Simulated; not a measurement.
# Sr4Cu2O4Cl4, PBE +U: a self-consistent calculation at fixed positions

Program: an electronic-structure code (development build), plane waves with its own PAW datasets. The cell matches entry 2002194 of the Crystallography Open Database, at 0.997 times its volume per atom.

## Input

Lengths are in Å, energies in eV and positions fractional. Keys for the starting density, mixing and convergence are left out.

```yaml
crystal:
  lattice:
    - [-3.97054488, 3.97054488, 15.60049559]
    - [1.98527244, -1.98527244, 7.8002478]
    - [1.98527244, 1.98527244, -7.8002478]
  atoms:
    - { symbol: Sr, position: [0.1961, 0.3922, 0.0] }
    - { symbol: Sr, position: [0.6961, 0.3922, 0.0] }
    - { symbol: Sr, position: [0.3039, 0.6078, 0.0] }
    - { symbol: Sr, position: [0.8039, 0.6078, 0.0] }
    - { symbol: Cu, position: [0.0, 0.0, 0.0], spin: 1.0 }
    - { symbol: Cu, position: [0.5, 0.0, 0.0], spin: -1.0 }
    - { symbol: O, position: [0.25, 0.0, 0.5] }
    - { symbol: O, position: [0.75, 0.0, 0.5] }
    - { symbol: O, position: [0.0, 0.5, 0.5] }
    - { symbol: O, position: [0.5, 0.5, 0.5] }
    - { symbol: Cl, position: [0.0916, 0.1832, 0.0] }
    - { symbol: Cl, position: [0.5916, 0.1832, 0.0] }
    - { symbol: Cl, position: [0.4084, 0.8168, 0.0] }
    - { symbol: Cl, position: [0.9084, 0.8168, 0.0] }
kpoints:
  mp_grid: { grid: [3, 5, 6], shift: [0.5, 0.0, 0.5] }
magnetization:
  spin_polarized: true
scf:
  occupations: { method: gaussian, width: 0.0328 }
hamiltonian:
  pseudopotentials: { kind: paw }
  xc: pbe
  hubbard:
    projectors: all-electron-ortho-atomic
    sites: [{ species: Cu, l: d, u_eff: 4.56 }]
basis:
  ecutwfc: 420
```

## Result

- Free energy: -34032.2029 eV per cell, -2430.8716 eV per atom (its zero depends on the PAW datasets)
- Energy extrapolated to zero smearing: -34032.2024 eV per cell
- Valence electrons: 130
- k-points at the start of the run: 45
- Spin: collinear
- Total spin moment of the cell: about -0.7 μB

Electrons near each atom are the smooth valence density's integral over a sphere (radii in Å: Sr 1.40, Cu 1.40, O 0.95, Cl 1.28). The spheres may overlap, only waves up to 11 Å⁻¹ are summed, and the values aren't ionic charges. The spin moments are the program's own, from other spheres that don't overlap.

| Atom | Electrons | Spin moment, μB |
|---|---|---|
| Sr 1 | 8.09 | 0.00 |
| Sr 2 | 8.09 | 0.00 |
| Sr 3 | 8.09 | 0.00 |
| Sr 4 | 8.09 | 0.00 |
| Cu 5 | 18.99 | 0.03 |
| Cu 6 | 18.95 | -0.46 |
| O 7 | 5.65 | -0.05 |
| O 8 | 5.65 | -0.05 |
| O 9 | 5.65 | 0.00 |
| O 10 | 5.66 | -0.09 |
| Cl 11 | 6.26 | 0.00 |
| Cl 12 | 6.26 | 0.00 |
| Cl 13 | 6.26 | 0.00 |
| Cl 14 | 6.26 | 0.00 |

Long-wave Fourier components of the smooth valence density, as its integral over the cell times exp(-iG·r), in electrons:

| h k l | d, Å | Re | Im |
|---|---|---|---|
| 2 1 -1 | 7.800 | 49.9 | 0.00 |
| 4 2 -2 | 3.900 | 28.7 | 0.00 |
| 0 1 -1 | 3.848 | 20.8 | 0.00 |
| 2 0 -1 | 3.848 | 20.8 | 0.00 |
| 0 1 0 | 3.848 | 20.8 | 0.00 |
| 2 0 0 | 3.848 | 20.8 | 0.00 |
| 1 -1 0 | 3.529 | 0.04 | 0.00 |
| 1 0 -1 | 3.529 | 0.04 | 0.00 |
| 3 0 -1 | 3.361 | 0.04 | 0.00 |
| 1 1 0 | 3.361 | 0.04 | 0.00 |
| 5 2 -2 | 3.177 | 0.02 | 0.00 |
| 2 2 -2 | 3.156 | 23.8 | 0.00 |
| 4 1 -2 | 3.156 | 23.8 | 0.00 |
| 2 2 -1 | 3.156 | 23.8 | 0.00 |

This state isn't known to be the ground state.
